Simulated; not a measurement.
# Sr2Sc2S6, PBE: a self-consistent calculation at fixed positions

Program: an electronic-structure code (development build), plane waves with its own PAW datasets. The cell is a known structure type with other elements put in, then strained and with its atoms displaced. It was generated, and needn't be a real material.

## Input

Lengths are in Å, energies in eV and positions fractional. Keys for the starting density, mixing and convergence are left out.

```yaml
crystal:
  lattice:
    - [3.771947, 0.07874, -0.072509]
    - [1.758835, -5.94684, -0.10479]
    - [0.177501, -0.103908, -8.962349]
  atoms:
    - { symbol: Sr, position: [0.75735, 0.488137, 0.739599] }
    - { symbol: Sr, position: [0.225565, 0.466804, 0.245922] }
    - { symbol: Sc, position: [0.958178, 0.023387, 0.986263] }
    - { symbol: Sc, position: [0.015663, 0.986348, 0.505902] }
    - { symbol: S, position: [0.34508, 0.313907, 0.91831] }
    - { symbol: S, position: [0.604918, 0.685492, 0.424069] }
    - { symbol: S, position: [0.562359, 0.697583, 0.073218] }
    - { symbol: S, position: [0.382079, 0.302213, 0.522799] }
    - { symbol: S, position: [0.089658, 0.826222, 0.734564] }
    - { symbol: S, position: [0.914899, 0.183558, 0.22305] }
kpoints:
  mp_grid: { grid: [5, 3, 2], shift: [0.0, 0.5, 0.0] }
magnetization:
  spin_polarized: false
scf:
  occupations: { method: fermi_dirac }
  lower_state_search: "off"
hamiltonian:
  pseudopotentials: { kind: paw }
  xc: pbe
basis:
  ecutwfc: 420
```

## Result

- Free energy: -16785.2002 eV per cell, -1678.5200 eV per atom (its zero depends on the PAW datasets)
- Energy extrapolated to zero smearing: -16785.1062 eV per cell
- Valence electrons: 78
- k-points at the start of the run: 16
- Spin: not polarised

Electrons near each atom are the smooth valence density's integral over a sphere (radii in Å: Sr 1.40, Sc 1.40, S 1.32). The spheres may overlap, only waves up to 11 Å⁻¹ are summed, and the values aren't ionic charges.

| Atom | Electrons |
|---|---|
| Sr 1 | 8.27 |
| Sr 2 | 8.47 |
| Sc 3 | 9.58 |
| Sc 4 | 9.65 |
| S 5 | 5.42 |
| S 6 | 5.29 |
| S 7 | 5.25 |
| S 8 | 5.37 |
| S 9 | 5.53 |
| S 10 | 5.55 |

Long-wave Fourier components of the smooth valence density, as its integral over the cell times exp(-iG·r), in electrons:

| h k l | d, Å | Re | Im |
|---|---|---|---|
| 0 0 1 | 8.955 | -0.59 | -0.24 |
| 0 1 0 | 5.981 | -0.12 | -2.97 |
| 0 1 1 | 5.030 | -2.11 | -0.72 |
| 0 1 -1 | 4.919 | 3.01 | -3.93 |
| 0 0 2 | 4.478 | 5.68 | -0.25 |
| 1 0 0 | 3.638 | 10.8 | -0.77 |
| 0 1 2 | 3.627 | 20.8 | -0.03 |
| 1 1 0 | 3.550 | 13.8 | -0.50 |
| 0 1 -2 | 3.543 | 17.5 | 0.33 |
| 1 0 1 | 3.408 | -4.02 | 3.09 |
| 1 1 1 | 3.352 | 2.49 | 2.64 |
| 1 0 -1 | 3.335 | 4.66 | 0.19 |
| 1 1 -1 | 3.251 | -1.79 | -2.13 |
| 0 2 0 | 2.990 | 9.84 | 2.09 |

This state isn't known to be the ground state.
